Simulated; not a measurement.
# SiCH6, CAM-B3LYP: a self-consistent calculation at fixed positions

Program: an electronic-structure code (development build), plane waves with its own PAW datasets. The system is an isolated atom, molecule or cluster in a periodic box.

## Input

Lengths are in Å, energies in eV and positions fractional. Keys for the starting density, mixing and convergence are left out.

```yaml
crystal:
  lattice:
    - [14.411203, 0.0, 0.0]
    - [0.0, 13.927014, 0.0]
    - [0.0, 0.0, 13.620277]
  atoms:
    - { symbol: Si, position: [0.443509582, 0.490084937, 0.481024505] }
    - { symbol: C, position: [0.567512945, 0.523800551, 0.451056882] }
    - { symbol: H, position: [0.420667144, 0.401977046, 0.427042124] }
    - { symbol: H, position: [0.388471394, 0.568416541, 0.448695464] }
    - { symbol: H, position: [0.432253524, 0.483568002, 0.588970171] }
    - { symbol: H, position: [0.599076074, 0.45969462, 0.411029829] }
    - { symbol: H, position: [0.611528606, 0.532809322, 0.522649485] }
    - { symbol: H, position: [0.579407109, 0.598022954, 0.412687591] }
kpoints:
  mp_grid: { grid: [1, 1, 1], shift: [0, 0, 0] }
magnetization:
  spin_polarized: false
scf:
  occupations: { method: fermi_dirac }
hamiltonian:
  pseudopotentials: { kind: paw }
  xc: cam_b3lyp
basis:
  ecutwfc: 420
```

## Result

- Free energy: -987.9228 eV per cell, -123.4904 eV per atom (its zero depends on the PAW datasets)
- Valence electrons: 14
- k-points at the start of the run: 1
- Spin: not polarised

Electrons near each atom are the smooth valence density's integral over a sphere (radii in Å: Si 1.40, C 1.06, H 0.66). The spheres may overlap, only waves up to 11 Å⁻¹ are summed, and the values aren't ionic charges.

| Atom | Electrons |
|---|---|
| Si 1 | 4.19 |
| C 2 | 4.30 |
| H 3 | 0.74 |
| H 4 | 0.78 |
| H 5 | 0.73 |
| H 6 | 0.81 |
| H 7 | 0.78 |
| H 8 | 0.77 |

Long-wave Fourier components of the smooth valence density, as its integral over the cell times exp(-iG·r), in electrons:

| h k l | d, Å | Re | Im |
|---|---|---|---|
| 1 0 0 | 14.411 | -12.0 | 0.42 |
| 0 1 0 | 13.927 | -13.0 | 0.62 |
| 0 0 1 | 13.620 | -12.7 | -2.74 |
| 1 1 0 | 10.015 | 10.6 | -0.96 |
| 1 -1 0 | 10.015 | 11.8 | 0.00 |
| 1 0 1 | 9.899 | 11.5 | 1.95 |
| 1 0 -1 | 9.899 | 10.3 | -2.71 |
| 0 1 1 | 9.738 | 12.0 | 1.85 |
| 0 1 -1 | 9.738 | 11.6 | -3.04 |
| 1 1 1 | 8.068 | -10.4 | -1.03 |
| 1 1 -1 | 8.068 | -8.84 | 2.84 |
| 1 -1 1 | 8.068 | -11.1 | -2.23 |
| 1 -1 -1 | 8.068 | -10.3 | 2.19 |
| 2 0 0 | 7.206 | 7.04 | -0.74 |

This state isn't known to be the ground state.
